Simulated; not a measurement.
# Cu2P2Br2, HSE06: a self-consistent calculation at fixed positions

Program: an electronic-structure code (development build), plane waves with its own PAW datasets. The cell is a known structure type with other elements put in, then strained and with its atoms displaced. It was generated, and needn't be a real material.

## Input

Lengths are in Å, energies in eV and positions fractional. Keys for the starting density, mixing and convergence are left out.

```yaml
crystal:
  lattice:
    - [3.703081, 0.047592, 0.039669]
    - [0.047592, 3.893432, 0.028591]
    - [0.07283, 0.052491, 7.002353]
  atoms:
    - { symbol: Cu, position: [0.283684, 0.268767, 0.146103], spin: 1.0 }
    - { symbol: Cu, position: [0.72238, 0.75603, 0.814916], spin: 1.0 }
    - { symbol: P, position: [0.69372, 0.214734, 0.002525], spin: 0.0 }
    - { symbol: P, position: [0.300944, 0.726206, 0.986623], spin: 0.0 }
    - { symbol: Br, position: [0.310005, 0.216163, 0.631583], spin: 0.0 }
    - { symbol: Br, position: [0.815846, 0.768105, 0.352933], spin: 0.0 }
kpoints:
  mp_grid: { grid: [3, 3, 2], shift: [0, 0, 0] }
magnetization:
  spin_polarized: true
scf:
  occupations: { method: fermi_dirac, width: 0.0155 }
hamiltonian:
  pseudopotentials: { kind: paw }
  xc: hse06
basis:
  ecutwfc: 420
```

## Result

The hybrid ran on the mesh above. Its free energy and density were then corrected to a 5×5×3 mesh, by adding the change that a PBE run showed between the two meshes.

- Free energy: -20326.3185 eV per cell, -3387.7197 eV per atom (its zero depends on the PAW datasets)
- Valence electrons: 62
- k-points at the start of the run: 10
- Spin: collinear, with every site's spin moment under 0.01 μB

Electrons near each atom are the smooth valence density's integral over a sphere (radii in Å: Cu 1.40, P 1.39, Br 1.40). The spheres may overlap, only waves up to 11 Å⁻¹ are summed, and the values aren't ionic charges.

| Atom | Electrons |
|---|---|
| Cu 1 | 19.44 |
| Cu 2 | 19.09 |
| P 3 | 5.66 |
| P 4 | 5.32 |
| Br 5 | 6.06 |
| Br 6 | 6.05 |

Long-wave Fourier components of the smooth valence density, as its integral over the cell times exp(-iG·r), in electrons:

| h k l | d, Å | Re | Im |
|---|---|---|---|
| 0 0 1 | 7.001 | 18.5 | 2.12 |
| 0 1 0 | 3.892 | 0.23 | 0.25 |
| 1 0 0 | 3.702 | -7.62 | 0.02 |
| 0 0 2 | 3.500 | -11.2 | -3.40 |
| 0 1 1 | 3.423 | -22.4 | -0.72 |
| 0 1 -1 | 3.381 | 19.4 | -5.06 |
| 1 0 1 | 3.301 | -24.7 | -4.72 |
| 1 0 -1 | 3.244 | 16.0 | -0.97 |
| 1 1 0 | 2.716 | -28.5 | 4.67 |
| 1 -1 0 | 2.650 | 28.5 | 0.17 |
| 0 1 2 | 2.622 | -27.5 | -4.55 |
| 0 1 -2 | 2.584 | 27.3 | -7.87 |
| 1 0 2 | 2.570 | -24.5 | -3.46 |
| 1 1 1 | 2.554 | -2.92 | -0.60 |

This state isn't known to be the ground state.
